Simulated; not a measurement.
# C2O4, PBEsol with spin-orbit coupling: a self-consistent calculation at fixed positions

Program: an electronic-structure code (development build), plane waves with its own PAW datasets. The cell matches entry 1517802 of the Crystallography Open Database, at 1.000 times its volume per atom.

## Input

Lengths are in Å, energies in eV and positions fractional. Keys for the starting density, mixing and convergence are left out.

```yaml
crystal:
  lattice:
    - [-1.77588939, 1.77588939, 2.95918233]
    - [1.77588939, -1.77588939, 2.95918233]
    - [1.77588939, 1.77588939, -2.95918233]
  atoms:
    - { symbol: C, position: [0.0, 0.0, 0.0] }
    - { symbol: C, position: [0.75, 0.25, 0.5] }
    - { symbol: O, position: [0.375, 0.339, 0.464] }
    - { symbol: O, position: [0.661, 0.125, 0.036] }
    - { symbol: O, position: [0.875, 0.911, 0.536] }
    - { symbol: O, position: [0.089, 0.625, 0.964] }
kpoints:
  mp_grid: { grid: [6, 6, 7], shift: [0.0, 0.0, 0.5] }
magnetization:
  noncollinear: true
  spin_orbit: true
scf:
  occupations: { method: fermi_dirac, width: 0.0371 }
hamiltonian:
  pseudopotentials: { kind: paw_fr }
  xc: pbesol
basis:
  ecutwfc: 420
```

## Result

- Free energy: -2731.6529 eV per cell, -455.2755 eV per atom (its zero depends on the PAW datasets)
- Energy extrapolated to zero smearing: -2731.6529 eV per cell
- Valence electrons: 32
- k-points at the start of the run: 76
- Spin: spinor wavefunctions, with every site's spin moment under 0.01 μB

Electrons near each atom are the smooth valence density's integral over a sphere (radii in Å: C 1.06, O 0.95). The spheres may overlap, only waves up to 11 Å⁻¹ are summed, and the values aren't ionic charges.

| Atom | Electrons |
|---|---|
| C 1 | 5.69 |
| C 2 | 5.69 |
| O 3 | 6.10 |
| O 4 | 6.10 |
| O 5 | 6.10 |
| O 6 | 6.10 |

Long-wave Fourier components of the smooth valence density, as its integral over the cell times exp(-iG·r), in electrons:

| h k l | d, Å | Re | Im |
|---|---|---|---|
| 0 1 -1 | 3.046 | 3.35 | 3.35 |
| 0 1 0 | 3.046 | 3.35 | -3.35 |
| 1 0 0 | 3.046 | 3.35 | 3.35 |
| 1 0 -1 | 3.046 | 3.35 | -3.35 |
| 0 2 -1 | 1.915 | 2.05 | -11.2 |
| 1 1 0 | 1.915 | 2.05 | 11.2 |
| 1 1 -2 | 1.915 | 2.05 | 11.2 |
| 2 0 -1 | 1.915 | 2.05 | -11.2 |
| 1 -1 1 | 1.776 | -8.01 | 0.00 |
| 1 -1 -1 | 1.776 | -8.01 | 0.00 |
| 1 2 -1 | 1.725 | -0.07 | -0.07 |
| 1 2 -2 | 1.725 | -0.07 | 0.07 |
| 2 1 -1 | 1.725 | -0.07 | 0.07 |
| 2 1 -2 | 1.725 | -0.07 | -0.07 |

This state isn't known to be the ground state.
